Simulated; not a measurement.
# BaTiO3, r2SCAN with spin-orbit coupling: a self-consistent calculation at fixed positions

Program: an electronic-structure code (development build), plane waves with its own PAW datasets. The cell is strained, with displaced atoms. It was generated, and needn't be a real material.

## Input

Lengths are in Å, energies in eV and positions fractional. Keys for the starting density, mixing and convergence are left out.

```yaml
crystal:
  lattice:
    - [3.974665, 0.051891, -0.067281]
    - [0.051891, 3.895751, -0.028512]
    - [-0.067569, -0.028634, 3.999038]
  atoms:
    - { symbol: Ba, position: [0.012908, 0.999695, 0.993736] }
    - { symbol: Ti, position: [0.492768, 0.486927, 0.455769], spin: 1, spin_axis: [-0.01689, -0.00716, 0.99983] }
    - { symbol: O, position: [0.482181, 0.48519, 0.011724] }
    - { symbol: O, position: [0.502301, 0.012802, 0.501506] }
    - { symbol: O, position: [0.004708, 0.50288, 0.496483] }
kpoints:
  mp_grid: { grid: [5, 5, 5], shift: [0.5, 0.5, 0.5] }
magnetization:
  noncollinear: true
  spin_orbit: true
scf:
  occupations: { method: methfessel_paxton, width: 0.1788 }
hamiltonian:
  pseudopotentials: { kind: paw_fr }
  xc: r2scan
basis:
  ecutwfc: 500
```

## Result

- Free energy: -10169.3047 eV per cell, -2033.8609 eV per atom (its zero depends on the PAW datasets)
- Energy extrapolated to zero smearing: -10169.3047 eV per cell
- Valence electrons: 40
- k-points at the start of the run: 125
- Spin: spinor wavefunctions, with every site's spin moment under 0.01 μB

Electrons near each atom are the smooth valence density's integral over a sphere (radii in Å: Ba 1.40, Ti 1.40, O 0.95). The spheres may overlap, only waves up to 11 Å⁻¹ are summed, and the values aren't ionic charges.

| Atom | Electrons |
|---|---|
| Ba 1 | 7.47 |
| Ti 2 | 12.16 |
| O 3 | 5.80 |
| O 4 | 5.79 |
| O 5 | 5.77 |

Long-wave Fourier components of the smooth valence density, as its integral over the cell times exp(-iG·r), in electrons:

| h k l | d, Å | Re | Im |
|---|---|---|---|
| 0 0 1 | 3.997 | -8.25 | -2.64 |
| 1 0 0 | 3.972 | -8.49 | -1.48 |
| 0 1 0 | 3.894 | -8.48 | -1.51 |
| 1 0 -1 | 2.866 | 5.49 | -2.61 |
| 1 1 0 | 2.818 | 5.32 | 2.17 |
| 0 1 -1 | 2.809 | 5.38 | -2.04 |
| 1 0 1 | 2.771 | 4.98 | 1.82 |
| 0 1 1 | 2.770 | 4.91 | 2.86 |
| 1 -1 0 | 2.745 | 5.23 | -0.64 |
| 1 1 -1 | 2.341 | 7.18 | 1.10 |
| 1 -1 -1 | 2.277 | 7.18 | 2.05 |
| 1 1 1 | 2.267 | 7.29 | -2.30 |
| 1 -1 1 | 2.249 | 6.93 | -1.36 |
| 0 0 2 | 1.998 | 14.1 | 2.17 |

This state isn't known to be the ground state.
